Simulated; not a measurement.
# Lu2Bi4O8Br2, PBE: a self-consistent calculation at fixed positions

Program: an electronic-structure code (development build), plane waves with its own PAW datasets. The cell is strained, with displaced atoms. It was generated, and needn't be a real material.

## Input

Lengths are in Å, energies in eV and positions fractional. Keys for the starting density, mixing and convergence are left out.

```yaml
crystal:
  lattice:
    - [7.62141, -0.167047, -0.134781]
    - [-0.083524, 3.747979, 0.051115]
    - [3.650686, 0.03785, 8.655658]
  atoms:
    - { symbol: Lu, position: [0.988846, 0.991612, 0.005954] }
    - { symbol: Lu, position: [0.489664, 0.002933, 0.00363] }
    - { symbol: Bi, position: [0.389117, 0.509463, 0.733678] }
    - { symbol: Bi, position: [0.884353, 0.486792, 0.737528] }
    - { symbol: Bi, position: [0.105345, 0.515625, 0.27631] }
    - { symbol: Bi, position: [0.607515, 0.506605, 0.262319] }
    - { symbol: O, position: [0.325957, 0.004297, 0.850356] }
    - { symbol: O, position: [0.82454, 0.988525, 0.858133] }
    - { symbol: O, position: [0.083204, 0.48614, 0.851093] }
    - { symbol: O, position: [0.568358, 0.506022, 0.851525] }
    - { symbol: O, position: [0.17404, 0.992639, 0.144613] }
    - { symbol: O, position: [0.666369, 0.996964, 0.158448] }
    - { symbol: O, position: [0.428573, 0.502774, 0.145939] }
    - { symbol: O, position: [0.92965, 0.498091, 0.141319] }
    - { symbol: Br, position: [0.240828, 0.989383, 0.499529] }
    - { symbol: Br, position: [0.750849, 0.997252, 0.504991] }
kpoints:
  mp_grid: { grid: [3, 5, 2], shift: [0.0, 0.0, 0.0] }
magnetization:
  spin_polarized: false
scf:
  occupations: { method: fermi_dirac }
  lower_state_search: "off"
hamiltonian:
  pseudopotentials: { kind: paw }
  xc: pbe
basis:
  ecutwfc: 420
```

## Result

- Free energy: -89165.6782 eV per cell, -5572.8549 eV per atom (its zero depends on the PAW datasets)
- Energy extrapolated to zero smearing: -89165.6778 eV per cell
- Valence electrons: 172
- k-points at the start of the run: 16
- Spin: not polarised

Electrons near each atom are the smooth valence density's integral over a sphere (radii in Å: Lu 1.40, Bi 1.40, O 0.95, Br 1.40). The spheres may overlap, only waves up to 11 Å⁻¹ are summed, and the values aren't ionic charges.

| Atom | Electrons |
|---|---|
| Lu 1 | 23.20 |
| Lu 2 | 23.16 |
| Bi 3 | 13.02 |
| Bi 4 | 12.89 |
| Bi 5 | 12.83 |
| Bi 6 | 13.07 |
| O 7 | 5.79 |
| O 8 | 5.79 |
| O 9 | 5.77 |
| O 10 | 5.80 |
| O 11 | 5.78 |
| O 12 | 5.83 |
| O 13 | 5.81 |
| O 14 | 5.78 |
| Br 15 | 6.12 |
| Br 16 | 6.12 |

Long-wave Fourier components of the smooth valence density, as its integral over the cell times exp(-iG·r), in electrons:

| h k l | d, Å | Re | Im |
|---|---|---|---|
| 0 0 1 | 8.717 | 56.7 | -1.11 |
| 1 0 0 | 7.068 | -0.30 | -0.09 |
| 1 0 1 | 6.888 | -0.54 | 0.02 |
| 1 0 -1 | 4.699 | -1.12 | 0.76 |
| 1 0 2 | 4.543 | 2.83 | 0.45 |
| 0 0 2 | 4.358 | -3.00 | -1.37 |
| 2 0 1 | 3.806 | 8.29 | 2.81 |
| 0 1 0 | 3.744 | 8.47 | 2.42 |
| 2 0 0 | 3.534 | 37.7 | 4.29 |
| 0 1 1 | 3.474 | 35.5 | -1.12 |
| 2 0 2 | 3.444 | 30.6 | 2.63 |
| 0 1 -1 | 3.408 | 31.8 | 1.88 |
| 1 -1 0 | 3.381 | -0.35 | -0.25 |
| 1 -1 1 | 3.330 | -0.65 | -1.17 |

This state isn't known to be the ground state.
